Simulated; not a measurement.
# ZrSe4Ag2Cs2, r2SCAN: a self-consistent calculation at fixed positions

Program: an electronic-structure code (development build), plane waves with its own PAW datasets. The cell is a known structure type with other elements put in, then strained and with its atoms displaced. It was generated, and needn't be a real material.

## Input

Lengths are in Å, energies in eV and positions fractional. Keys for the starting density, mixing and convergence are left out.

```yaml
crystal:
  lattice:
    - [6.151974, 0.097714, -0.002171]
    - [2.962148, -7.257713, -0.022572]
    - [0.002175, -0.018471, -6.214465]
  atoms:
    - { symbol: Zr, position: [0.997023, 0.997413, 0.977703] }
    - { symbol: Se, position: [0.146524, 0.213616, 0.259214] }
    - { symbol: Se, position: [0.868673, 0.794198, 0.23328] }
    - { symbol: Se, position: [0.384777, 0.779334, 0.755041] }
    - { symbol: Se, position: [0.66523, 0.230373, 0.767598] }
    - { symbol: Ag, position: [0.007032, 0.004154, 0.500178] }
    - { symbol: Ag, position: [0.496513, 0.995166, 0.009764] }
    - { symbol: Cs, position: [0.483779, 0.489512, 0.263862] }
    - { symbol: Cs, position: [0.025373, 0.497166, 0.760028] }
kpoints:
  mp_grid: { grid: [3, 3, 3], shift: [0.0, 0.0, 0.0] }
magnetization:
  spin_polarized: false
scf:
  occupations: { method: methfessel_paxton, width: 0.0349 }
  lower_state_search: "off"
hamiltonian:
  pseudopotentials: { kind: paw }
  xc: r2scan
total_charge: -2
basis:
  ecutwfc: 500
```

## Result

- Free energy: -52678.3068 eV per cell, -5853.1452 eV per atom (its zero depends on the PAW datasets)
- Energy extrapolated to zero smearing: -52678.3068 eV per cell
- Valence electrons: 134
- k-points at the start of the run: 14
- Spin: not polarised

Electrons near each atom are the smooth valence density's integral over a sphere (radii in Å: Zr 1.40, Se 1.40, Ag 1.40, Cs 1.40). The spheres may overlap, only waves up to 11 Å⁻¹ are summed, and the values aren't ionic charges.

| Atom | Electrons |
|---|---|
| Zr 1 | 10.18 |
| Se 2 | 15.16 |
| Se 3 | 15.21 |
| Se 4 | 15.14 |
| Se 5 | 15.19 |
| Ag 6 | 18.15 |
| Ag 7 | 18.15 |
| Cs 8 | 6.75 |
| Cs 9 | 6.76 |

Long-wave Fourier components of the smooth valence density, as its integral over the cell times exp(-iG·r), in electrons:

| h k l | d, Å | Re | Im |
|---|---|---|---|
| 0 1 0 | 7.304 | 43.3 | -0.66 |
| 0 0 1 | 6.214 | 12.3 | 0.48 |
| 1 0 0 | 5.733 | 9.86 | -0.61 |
| 1 1 0 | 5.605 | 11.5 | -2.14 |
| 0 1 1 | 4.747 | 8.59 | -0.22 |
| 0 1 -1 | 4.719 | 9.50 | 4.49 |
| 1 0 -1 | 4.217 | -19.1 | 24.4 |
| 1 0 1 | 4.210 | -25.5 | -18.3 |
| 1 1 1 | 4.168 | -17.6 | 27.3 |
| 1 1 -1 | 4.156 | -26.2 | -21.8 |
| 1 -1 0 | 3.877 | 8.87 | 3.03 |
| 1 2 0 | 3.760 | 4.69 | -5.94 |
| 0 2 0 | 3.652 | -0.85 | 3.58 |
| 1 -1 -1 | 3.296 | -18.5 | 45.0 |

This state isn't known to be the ground state.
